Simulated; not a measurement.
# Sr2F2I2, PBE: a self-consistent calculation at fixed positions

Program: an electronic-structure code (development build), plane waves with its own PAW datasets. The cell is a known structure type with other elements put in, then strained and with its atoms displaced. It was generated, and needn't be a real material.

## Input

Lengths are in Å, energies in eV and positions fractional. Keys for the starting density, mixing and convergence are left out.

```yaml
crystal:
  lattice:
    - [4.354554, -0.002098, -0.015076]
    - [-0.002098, 4.385333, -0.007142]
    - [-0.025425, -0.012044, 7.383621]
  atoms:
    - { symbol: Sr, position: [0.25668, 0.329371, 0.220526] }
    - { symbol: Sr, position: [0.768268, 0.727627, 0.778265] }
    - { symbol: F, position: [0.765156, 0.218907, 0.965652] }
    - { symbol: F, position: [0.324799, 0.70017, 0.935294] }
    - { symbol: I, position: [0.227871, 0.264676, 0.625028] }
    - { symbol: I, position: [0.728354, 0.712393, 0.354045] }
kpoints:
  mp_grid: { grid: [4, 4, 3], shift: [0.0, 0.5, 0.5] }
magnetization:
  spin_polarized: false
scf:
  occupations: { method: fermi_dirac }
  lower_state_search: "off"
hamiltonian:
  pseudopotentials: { kind: paw }
  xc: pbe
basis:
  ecutwfc: 420
```

## Result

- Free energy: -23740.0250 eV per cell, -3956.6708 eV per atom (its zero depends on the PAW datasets)
- Energy extrapolated to zero smearing: -23740.0250 eV per cell
- Valence electrons: 68
- k-points at the start of the run: 24
- Spin: not polarised

Electrons near each atom are the smooth valence density's integral over a sphere (radii in Å: Sr 1.40, F 0.96, I 1.40). The spheres may overlap, only waves up to 11 Å⁻¹ are summed, and the values aren't ionic charges.

| Atom | Electrons |
|---|---|
| Sr 1 | 8.09 |
| Sr 2 | 8.10 |
| F 3 | 6.67 |
| F 4 | 6.71 |
| I 5 | 15.27 |
| I 6 | 15.29 |

Long-wave Fourier components of the smooth valence density, as its integral over the cell times exp(-iG·r), in electrons:

| h k l | d, Å | Re | Im |
|---|---|---|---|
| 0 0 1 | 7.383 | -4.33 | 2.92 |
| 0 1 0 | 4.385 | -9.09 | 0.20 |
| 1 0 0 | 4.354 | -1.78 | 0.65 |
| 0 1 -1 | 3.776 | -4.73 | -1.99 |
| 0 1 1 | 3.765 | 7.32 | 3.88 |
| 1 0 -1 | 3.762 | -9.46 | -0.30 |
| 1 0 1 | 3.740 | 5.19 | 4.54 |
| 0 0 2 | 3.692 | -4.07 | 6.50 |
| 1 -1 0 | 3.091 | 20.1 | 7.86 |
| 1 1 0 | 3.088 | -17.9 | -2.26 |
| 1 1 -1 | 2.857 | 21.1 | -0.34 |
| 1 -1 -1 | 2.854 | -18.5 | 7.55 |
| 1 -1 1 | 2.849 | -20.9 | 0.90 |
| 1 1 1 | 2.842 | 21.1 | 5.55 |

This state isn't known to be the ground state.
